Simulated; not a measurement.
# Pt4In4Gd4, a composed functional: a self-consistent calculation at fixed positions

Program: an electronic-structure code (development build), plane waves with its own PAW datasets. The cell is a known structure type with other elements put in, at an estimated volume. It was generated, and needn't be a real material.

## Input

Lengths are in Å, energies in eV and positions fractional. Keys for the starting density, mixing and convergence are left out.

```yaml
crystal:
  lattice:
    - [7.478106, 0.0, 0.0]
    - [0.0, 4.490972, 0.0]
    - [0.0, 0.0, 8.583386]
  atoms:
    - { symbol: Pt, position: [0.2702, 0.25, 0.3759] }
    - { symbol: Pt, position: [0.2298, 0.75, 0.8759] }
    - { symbol: Pt, position: [0.7702, 0.25, 0.1241] }
    - { symbol: Pt, position: [0.7298, 0.75, 0.6241] }
    - { symbol: In, position: [0.1484, 0.25, 0.065] }
    - { symbol: In, position: [0.3516, 0.75, 0.565] }
    - { symbol: In, position: [0.6484, 0.25, 0.435] }
    - { symbol: In, position: [0.8516, 0.75, 0.935] }
    - { symbol: Gd, position: [0.0291, 0.25, 0.6787] }
    - { symbol: Gd, position: [0.4709, 0.75, 0.1787] }
    - { symbol: Gd, position: [0.5291, 0.25, 0.8213] }
    - { symbol: Gd, position: [0.9709, 0.75, 0.3213] }
kpoints:
  mp_grid: { grid: [3, 4, 2], shift: [0.5, 0.0, 0.0] }
magnetization:
  spin_polarized: false
scf:
  occupations: { method: fermi_dirac, width: 0.1077 }
  lower_state_search: standard
hamiltonian:
  pseudopotentials: { kind: paw }
  xc: { exchange: r2scan, correlation: pbe }
basis:
  ecutwfc: 500
```

## Result

- Free energy: -109945.7465 eV per cell, -9162.1455 eV per atom (its zero depends on the PAW datasets)
- Energy extrapolated to zero smearing: -109945.4283 eV per cell
- Valence electrons: 196
- k-points at the start of the run: 12
- Spin: not polarised

Electrons near each atom are the smooth valence density's integral over a sphere (radii in Å: Pt 1.40, In 1.40, Gd 1.40). The spheres may overlap, only waves up to 11 Å⁻¹ are summed, and the values aren't ionic charges.

| Atom | Electrons |
|---|---|
| Pt 1 | 17.00 |
| Pt 2 | 17.00 |
| Pt 3 | 17.00 |
| Pt 4 | 17.00 |
| In 5 | 11.52 |
| In 6 | 11.52 |
| In 7 | 11.52 |
| In 8 | 11.52 |
| Gd 9 | 15.78 |
| Gd 10 | 15.78 |
| Gd 11 | 15.78 |
| Gd 12 | 15.78 |

Long-wave Fourier components of the smooth valence density, as the integral over the cell of the density times exp(-iG·r), in electrons:

| h k l | d, Å | Re | Im |
|---|---|---|---|
| 1 0 1 | 5.638 | 3.90 | 0.00 |
| 1 0 -1 | 5.638 | 3.90 | 0.00 |
| 0 0 2 | 4.292 | -6.29 | 0.00 |
| 0 1 1 | 3.979 | -6.54 | 0.00 |
| 0 1 -1 | 3.979 | 6.54 | 0.00 |
| 2 0 0 | 3.739 | -14.7 | 0.00 |
| 1 0 2 | 3.722 | 23.6 | 0.00 |
| 1 0 -2 | 3.722 | -23.6 | 0.00 |
| 1 1 1 | 3.513 | 13.5 | 0.00 |
| 1 1 -1 | 3.513 | 13.5 | 0.00 |
| 1 -1 1 | 3.513 | -13.5 | 0.00 |
| 1 -1 -1 | 3.513 | -13.5 | 0.00 |
| 2 0 1 | 3.428 | 10.8 | 0.00 |
| 2 0 -1 | 3.428 | -10.8 | 0.00 |

This state isn't known to be the ground state. Spin polarisation was switched off, and a magnetic state may lie much lower.
